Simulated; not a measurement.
# N6Mg6B2, a composed functional: a self-consistent calculation at fixed positions

Program: an electronic-structure code (development build), plane waves with its own PAW datasets. The cell is strained, with displaced atoms. It was generated, and needn't be a real material.

## Input

Lengths are in Å, energies in eV and positions fractional. Keys for the starting density, mixing and convergence are left out.

```yaml
crystal:
  lattice:
    - [1.77023, 2.987529, 0.029191]
    - [-1.733922, 2.966572, 0.028496]
    - [0.003143, 0.150675, 15.198734]
  atoms:
    - { symbol: "N", position: [0.354209, 0.334415, 0.245814] }
    - { symbol: "N", position: [0.656507, 0.655994, 0.748303] }
    - { symbol: "N", position: [0.993306, 0.002378, 0.081221] }
    - { symbol: "N", position: [0.010376, 0.010083, 0.58109] }
    - { symbol: "N", position: [0.018717, 0.980425, 0.413424] }
    - { symbol: "N", position: [0.008, 0.006511, 0.915587] }
    - { symbol: Mg, position: [0.341513, 0.317076, 0.119102] }
    - { symbol: Mg, position: [0.656648, 0.673379, 0.619003] }
    - { symbol: Mg, position: [0.342125, 0.32015, 0.374595] }
    - { symbol: Mg, position: [0.669455, 0.653076, 0.87655] }
    - { symbol: Mg, position: [0.971861, 0.991939, 0.254307] }
    - { symbol: Mg, position: [0.99927, 0.997833, 0.74875] }
    - { symbol: B, position: [0.996636, 0.013064, 0.998654] }
    - { symbol: B, position: [0.973127, 0.029464, 0.50219] }
kpoints:
  mp_grid: { grid: [6, 6, 2], shift: [0.5, 0.5, 0.5] }
magnetization:
  spin_polarized: false
scf:
  occupations: { method: fermi_dirac }
  lower_state_search: "off"
hamiltonian:
  pseudopotentials: { kind: paw }
  xc: { exchange: { slater: 0.39, b88: 0.61 }, correlation: pbe }
basis:
  ecutwfc: 420
```

## Result

- Free energy: -14053.2000 eV per cell, -1003.8000 eV per atom (its zero depends on the PAW datasets)
- Energy extrapolated to zero smearing: -14053.1998 eV per cell
- Valence electrons: 96
- k-points at the start of the run: 36
- Spin: not polarised

Electrons near each atom are the smooth valence density's integral over a sphere (radii in Å: N 1.02, Mg 1.40, B 1.15). The spheres may overlap, only waves up to 11 Å⁻¹ are summed, and the values aren't ionic charges.

| Atom | Electrons |
|---|---|
| N 1 | 5.03 |
| N 2 | 5.02 |
| N 3 | 5.30 |
| N 4 | 5.38 |
| N 5 | 5.17 |
| N 6 | 5.30 |
| Mg 7 | 9.77 |
| Mg 8 | 9.73 |
| Mg 9 | 9.80 |
| Mg 10 | 9.76 |
| Mg 11 | 9.86 |
| Mg 12 | 9.79 |
| B 13 | 5.07 |
| B 14 | 4.91 |

Long-wave Fourier components of the smooth valence density, as its integral over the cell times exp(-iG·r), in electrons:

| h k l | d, Å | Re | Im |
|---|---|---|---|
| 0 0 1 | 15.197 | -0.13 | -0.10 |
| 0 0 2 | 7.598 | -12.2 | 0.30 |
| 0 0 3 | 5.066 | 1.07 | 0.30 |
| 0 0 4 | 3.799 | -11.7 | -2.52 |
| 0 0 5 | 3.039 | -1.20 | 0.78 |
| 1 0 0 | 3.036 | 11.6 | 1.21 |
| 0 1 0 | 3.004 | 13.8 | -0.79 |
| 1 0 1 | 2.983 | -21.1 | 0.79 |
| 1 1 0 | 2.977 | 13.8 | 0.38 |
| 1 0 -1 | 2.971 | 21.3 | -0.49 |
| 0 1 1 | 2.952 | -23.3 | -2.13 |
| 0 1 -1 | 2.941 | 21.9 | 0.07 |
| 1 1 1 | 2.932 | 25.3 | 1.20 |
| 1 1 -1 | 2.910 | -25.4 | -0.56 |

This state isn't known to be the ground state.
